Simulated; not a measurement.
# Sc3OsC4H, PBE0: a self-consistent calculation at fixed positions

Program: an electronic-structure code (development build), plane waves with its own PAW datasets. The cell is a crystal's, with a point defect. It was generated, and needn't be a real material.

## Input

Lengths are in Å, energies in eV and positions fractional. Keys for the starting density, mixing and convergence are left out.

```yaml
crystal:
  lattice:
    - [0.025022, 4.568567, 0.035672]
    - [3.433576, 0.018585, 0.004926]
    - [1.720151, 2.244373, -6.320905]
  atoms:
    - { symbol: Sc, position: [0.496599, 0.012227, 0.995335] }
    - { symbol: Sc, position: [0.18223, 0.197011, 0.619788] }
    - { symbol: Sc, position: [0.802869, 0.814332, 0.377933] }
    - { symbol: Os, position: [0.000757, 0.496636, 0.997097] }
    - { symbol: C, position: [0.534841, 0.36462, 0.25407] }
    - { symbol: C, position: [0.213845, 0.369968, 0.255351] }
    - { symbol: C, position: [0.471183, 0.625078, 0.740364] }
    - { symbol: C, position: [0.789575, 0.628684, 0.745898] }
    - { symbol: H, position: [0.286707, 0.816595, 0.393601] }
kpoints:
  mp_grid: { grid: [3, 4, 2], shift: [0, 0, 0] }
magnetization:
  spin_polarized: false
scf:
  occupations: { method: fermi_dirac }
hamiltonian:
  pseudopotentials: { kind: paw }
  xc: pbe0
total_charge: 1
basis:
  ecutwfc: 420
```

## Result

The hybrid ran on the mesh above. Its free energy and density were then corrected to a 4×5×3 mesh, by adding the change that a PBE run showed between the two meshes.

- Free energy: -18827.4151 eV per cell, -2091.9350 eV per atom (its zero depends on the PAW datasets)
- Valence electrons: 65
- k-points at the start of the run: 14
- Spin: not polarised

Electrons near each atom are the smooth valence density's integral over a sphere (radii in Å: Sc 1.40, Os 1.40, C 1.06, H 0.66). The spheres may overlap, only waves up to 11 Å⁻¹ are summed, and the values aren't ionic charges.

| Atom | Electrons |
|---|---|
| Sc 1 | 9.68 |
| Sc 2 | 9.59 |
| Sc 3 | 9.57 |
| Os 4 | 14.86 |
| C 5 | 3.99 |
| C 6 | 3.97 |
| C 7 | 3.96 |
| C 8 | 4.00 |
| H 9 | 0.58 |

Long-wave Fourier components of the smooth valence density, as its integral over the cell times exp(-iG·r), in electrons:

| h k l | d, Å | Re | Im |
|---|---|---|---|
| 0 0 1 | 6.341 | 8.45 | -0.13 |
| 1 0 0 | 4.319 | 5.18 | -0.66 |
| 1 0 1 | 4.277 | 5.10 | 0.92 |
| 0 1 0 | 3.316 | -5.02 | -0.40 |
| 0 1 1 | 3.312 | -4.99 | -1.77 |
| 0 0 2 | 3.170 | 7.30 | 1.29 |
| 1 0 -1 | 3.127 | -4.50 | -0.15 |
| 1 0 2 | 3.079 | -4.50 | -1.23 |
| 1 1 1 | 2.759 | 1.53 | 0.09 |
| 1 -1 0 | 2.730 | 1.52 | 0.32 |
| 0 1 -1 | 2.669 | -6.72 | -0.43 |
| 0 1 2 | 2.662 | -6.85 | 0.24 |
| 1 1 0 | 2.541 | -20.4 | -0.15 |
| 1 1 2 | 2.519 | -19.9 | -0.44 |

This state isn't known to be the ground state.
